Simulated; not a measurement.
# GdB2Co2, r2SCAN: a self-consistent calculation at fixed positions

Program: an electronic-structure code (development build), plane waves with its own PAW datasets. The cell matches entry 1510993 of the Crystallography Open Database, at 0.966 times its volume per atom.

## Input

Lengths are in Å, energies in eV and positions fractional. Keys for the starting density, mixing and convergence are left out.

```yaml
crystal:
  lattice:
    - [-1.76612186, 1.76612186, 4.71558985]
    - [1.76612186, -1.76612186, 4.71558985]
    - [1.76612186, 1.76612186, -4.71558985]
  atoms:
    - { symbol: Gd, position: [0.0, 0.0, 0.0] }
    - { symbol: B, position: [0.375, 0.375, 0.0] }
    - { symbol: B, position: [0.625, 0.625, 0.0] }
    - { symbol: Co, position: [0.75, 0.25, 0.5] }
    - { symbol: Co, position: [0.25, 0.75, 0.5] }
kpoints:
  mp_grid: { grid: [5, 5, 7], shift: [0.5, 0.5, 0.0] }
magnetization:
  spin_polarized: true
scf:
  occupations: { method: fermi_dirac, width: 0.0224 }
hamiltonian:
  pseudopotentials: { kind: paw }
  xc: r2scan
basis:
  ecutwfc: 500
```

## Result

- Free energy: -19924.2045 eV per cell, -3984.8409 eV per atom (its zero depends on the PAW datasets)
- Energy extrapolated to zero smearing: -19924.2028 eV per cell
- Valence electrons: 58
- k-points at the start of the run: 54
- Spin: collinear
- Total spin moment of the cell: about 7.1 μB

Electrons near each atom are the smooth valence density's integral over a sphere (radii in Å: Gd 1.40, B 1.15, Co 1.39). The spheres may overlap, only waves up to 11 Å⁻¹ are summed, and the values aren't ionic charges. The spin moments are the program's own, from other spheres that don't overlap.

| Atom | Electrons | Spin moment, μB |
|---|---|---|
| Gd 1 | 15.78 | 7.02 |
| B 2 | 2.85 | 0.00 |
| B 3 | 2.85 | 0.00 |
| Co 4 | 17.31 | -0.07 |
| Co 5 | 17.31 | -0.07 |

Long-wave Fourier components of the smooth valence density, as its integral over the cell times exp(-iG·r), in electrons:

| h k l | d, Å | Re | Im |
|---|---|---|---|
| 1 1 -1 | 4.716 | -15.9 | 0.00 |
| 0 1 0 | 3.308 | 9.04 | 0.00 |
| 0 1 -1 | 3.308 | 9.04 | 0.00 |
| 1 0 0 | 3.308 | 9.04 | 0.00 |
| 1 0 -1 | 3.308 | 9.04 | 0.00 |
| 0 0 1 | 2.498 | -12.0 | 0.00 |
| 1 -1 0 | 2.498 | -12.0 | 0.00 |
| 2 2 -2 | 2.358 | 28.0 | 0.00 |
| 2 1 -2 | 2.348 | 9.26 | 0.00 |
| 1 2 -2 | 2.348 | 9.26 | 0.00 |
| 1 2 -1 | 2.348 | 9.26 | 0.00 |
| 2 1 -1 | 2.348 | 9.26 | 0.00 |
| 0 2 -1 | 2.207 | 28.2 | 0.00 |
| 1 1 0 | 2.207 | 28.2 | 0.00 |

This state isn't known to be the ground state.
